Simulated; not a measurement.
# F6NaYHg2, PBE: a self-consistent calculation at fixed positions

Program: an electronic-structure code (development build), plane waves with its own PAW datasets. The cell is a known structure type with other elements put in, at an estimated volume. It was generated, and needn't be a real material.

## Input

Lengths are in Å, energies in eV and positions fractional. Keys for the starting density, mixing and convergence are left out.

```yaml
crystal:
  lattice:
    - [0.0, 4.223085, 4.223085]
    - [4.223085, 0.0, 4.223085]
    - [4.223085, 4.223085, 0.0]
  atoms:
    - { symbol: F, position: [0.756, 0.244, 0.244] }
    - { symbol: F, position: [0.244, 0.756, 0.244] }
    - { symbol: F, position: [0.244, 0.756, 0.756] }
    - { symbol: F, position: [0.756, 0.244, 0.756] }
    - { symbol: F, position: [0.244, 0.244, 0.756] }
    - { symbol: F, position: [0.756, 0.756, 0.244] }
    - { symbol: Na, position: [0.5, 0.5, 0.5] }
    - { symbol: "Y", position: [0.0, 0.0, 0.0] }
    - { symbol: Hg, position: [0.25, 0.25, 0.25] }
    - { symbol: Hg, position: [0.75, 0.75, 0.75] }
kpoints:
  mp_grid: { grid: [4, 4, 4], shift: [0.0, 0.0, 0.0] }
magnetization:
  spin_polarized: false
scf:
  occupations: { method: fermi_dirac }
  lower_state_search: "off"
hamiltonian:
  pseudopotentials: { kind: paw }
  xc: pbe
basis:
  ecutwfc: 420
```

## Result

- Free energy: -37818.8782 eV per cell, -3781.8878 eV per atom (its zero depends on the PAW datasets)
- Energy extrapolated to zero smearing: -37818.8034 eV per cell
- Valence electrons: 102
- k-points at the start of the run: 8
- Spin: not polarised

Electrons near each atom are the smooth valence density's integral over a sphere (radii in Å: F 0.96, Na 1.40, Y 1.40, Hg 1.40). The spheres may overlap, only waves up to 11 Å⁻¹ are summed, and the values aren't ionic charges.

| Atom | Electrons |
|---|---|
| F 1 | 6.72 |
| F 2 | 6.72 |
| F 3 | 6.72 |
| F 4 | 6.72 |
| F 5 | 6.72 |
| F 6 | 6.72 |
| Na 7 | 8.74 |
| Y 8 | 9.59 |
| Hg 9 | 18.26 |
| Hg 10 | 18.26 |

Long-wave Fourier components of the smooth valence density, as its integral over the cell times exp(-iG·r), in electrons:

| h k l | d, Å | Re | Im |
|---|---|---|---|
| 0 0 1 | 4.876 | 1.50 | 0.00 |
| 0 1 0 | 4.876 | 1.50 | 0.00 |
| 1 0 0 | 4.876 | 1.50 | 0.00 |
| 1 1 1 | 4.876 | 1.50 | 0.00 |
| 0 1 1 | 4.223 | -3.58 | 0.00 |
| 1 0 1 | 4.223 | -3.58 | 0.00 |
| 1 1 0 | 4.223 | -3.58 | 0.00 |
| 0 1 -1 | 2.986 | 26.0 | 0.00 |
| 1 0 -1 | 2.986 | 26.0 | 0.00 |
| 1 1 2 | 2.986 | 26.0 | 0.00 |
| 1 2 1 | 2.986 | 26.0 | 0.00 |
| 1 -1 0 | 2.986 | 26.0 | 0.00 |
| 2 1 1 | 2.986 | 26.0 | 0.00 |
| 1 1 -1 | 2.547 | -2.21 | 0.00 |

This state isn't known to be the ground state.
